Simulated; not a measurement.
# Ni4CeCd, r2SCAN: a self-consistent calculation at fixed positions

Program: an electronic-structure code (development build), plane waves with its own PAW datasets. The cell is strained, with displaced atoms. It was generated, and needn't be a real material.

## Input

Lengths are in Å, energies in eV and positions fractional. Keys for the starting density, mixing and convergence are left out.

```yaml
crystal:
  lattice:
    - [-0.119373, 3.390341, 3.487238]
    - [3.571785, -0.07275, 3.440615]
    - [3.567274, 3.339207, -0.068239]
  atoms:
    - { symbol: Ni, position: [0.641943, 0.605069, 0.703248] }
    - { symbol: Ni, position: [0.118843, 0.675337, 0.557161] }
    - { symbol: Ni, position: [0.60025, 0.624841, 0.142402] }
    - { symbol: Ni, position: [0.593302, 0.10085, 0.633515] }
    - { symbol: Ce, position: [0.300845, 0.224771, 0.194977] }
    - { symbol: Cd, position: [0.968487, 0.999817, 0.070935] }
kpoints:
  mp_grid: { grid: [4, 5, 5], shift: [0.5, 0.0, 0.0] }
magnetization:
  spin_polarized: false
scf:
  occupations: { method: cold, width: 0.0466 }
  lower_state_search: standard
hamiltonian:
  pseudopotentials: { kind: paw }
  xc: r2scan
basis:
  ecutwfc: 500
```

## Result

- Free energy: -38238.4523 eV per cell, -6373.0754 eV per atom (its zero depends on the PAW datasets)
- Energy extrapolated to zero smearing: -38238.4523 eV per cell
- Valence electrons: 104
- k-points at the start of the run: 50
- Spin: not polarised

Electrons near each atom are the smooth valence density's integral over a sphere (radii in Å: Ni 1.38, Ce 1.40, Cd 1.40). The spheres may overlap, only waves up to 11 Å⁻¹ are summed, and the values aren't ionic charges.

| Atom | Electrons |
|---|---|
| Ni 1 | 18.11 |
| Ni 2 | 17.98 |
| Ni 3 | 18.06 |
| Ni 4 | 17.95 |
| Ce 5 | 9.63 |
| Cd 6 | 19.11 |

Long-wave Fourier components of the smooth valence density, as its integral over the cell times exp(-iG·r), in electrons:

| h k l | d, Å | Re | Im |
|---|---|---|---|
| 1 0 0 | 4.128 | -10.3 | 15.6 |
| 0 1 0 | 4.061 | -0.61 | 18.1 |
| 0 0 1 | 4.050 | -2.85 | 6.24 |
| 1 1 1 | 3.950 | 2.01 | -29.5 |
| 0 1 1 | 3.626 | 4.80 | -8.50 |
| 1 1 0 | 3.497 | 10.4 | 2.57 |
| 1 0 1 | 3.400 | -4.64 | -2.59 |
| 1 0 -1 | 2.559 | 12.1 | 14.5 |
| 1 -1 0 | 2.525 | 14.6 | -5.02 |
| 1 2 1 | 2.477 | 15.8 | -4.44 |
| 0 1 -1 | 2.446 | 8.00 | -0.61 |
| 1 1 2 | 2.437 | 14.2 | 14.5 |
| 2 1 1 | 2.429 | 14.6 | 11.7 |
| 1 -1 -1 | 2.207 | 25.6 | 23.8 |

This state isn't known to be the ground state.
